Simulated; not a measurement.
# Hg4Tb2Au2, a composed functional: a self-consistent calculation at fixed positions

Program: an electronic-structure code (development build), plane waves with its own PAW datasets. The cell is a known structure type with other elements put in, then strained and with its atoms displaced. It was generated, and needn't be a real material.

## Input

Lengths are in Å, energies in eV and positions fractional. Keys for the starting density, mixing and convergence are left out.

```yaml
crystal:
  lattice:
    - [4.356159, 0.115541, -0.063877]
    - [0.115541, 4.303081, -0.017084]
    - [-0.136341, -0.036465, 9.198902]
  atoms:
    - { symbol: Hg, position: [0.265759, 0.258421, 0.814642] }
    - { symbol: Hg, position: [0.743711, 0.751422, 0.1746] }
    - { symbol: Tb, position: [0.753895, 0.752991, 0.766564] }
    - { symbol: Tb, position: [0.235154, 0.22175, 0.233778] }
    - { symbol: Hg, position: [0.743779, 0.235946, 0.498799] }
    - { symbol: Hg, position: [0.254785, 0.741102, 0.503147] }
    - { symbol: Au, position: [0.754312, 0.23429, 0.008958] }
    - { symbol: Au, position: [0.254546, 0.758144, 0.003717] }
kpoints:
  mp_grid: { grid: [4, 4, 2], shift: [0.0, 0.0, 0.0] }
magnetization:
  spin_polarized: false
scf:
  occupations: { method: fermi_dirac }
  lower_state_search: standard
hamiltonian:
  pseudopotentials: { kind: paw }
  xc: { exchange: r2scan, correlation: pbe }
basis:
  ecutwfc: 500
```

## Result

- Free energy: -101530.2335 eV per cell, -12691.2792 eV per atom (its zero depends on the PAW datasets)
- Energy extrapolated to zero smearing: -101530.0621 eV per cell
- Valence electrons: 156
- k-points at the start of the run: 20
- Spin: not polarised

Electrons near each atom are the smooth valence density's integral over a sphere (radii in Å: Hg 1.40, Tb 1.40, Au 1.40). The spheres may overlap, only waves up to 11 Å⁻¹ are summed, and the values aren't ionic charges.

| Atom | Electrons |
|---|---|
| Hg 1 | 18.81 |
| Hg 2 | 18.92 |
| Tb 3 | 16.81 |
| Tb 4 | 16.84 |
| Hg 5 | 18.63 |
| Hg 6 | 18.63 |
| Au 7 | 18.13 |
| Au 8 | 18.12 |

Long-wave Fourier components of the smooth valence density, as its integral over the cell times exp(-iG·r), in electrons:

| h k l | d, Å | Re | Im |
|---|---|---|---|
| 0 0 1 | 9.196 | 17.8 | -0.66 |
| 0 0 2 | 4.598 | 13.1 | -4.16 |
| 1 0 0 | 4.350 | -1.58 | 0.10 |
| 0 1 0 | 4.298 | 4.87 | 0.32 |
| 1 0 -1 | 3.977 | -0.36 | 2.77 |
| 0 1 -1 | 3.904 | 2.50 | 4.13 |
| 1 0 1 | 3.889 | 1.04 | -0.85 |
| 0 1 1 | 3.884 | 0.83 | -2.12 |
| 1 0 -2 | 3.207 | -16.3 | 1.94 |
| 0 1 -2 | 3.151 | -14.5 | 2.41 |
| 1 1 0 | 3.142 | 1.05 | 0.77 |
| 0 1 2 | 3.129 | 15.1 | 0.18 |
| 1 0 2 | 3.115 | 13.7 | 0.51 |
| 0 0 3 | 3.065 | -33.5 | -4.87 |

This state isn't known to be the ground state.
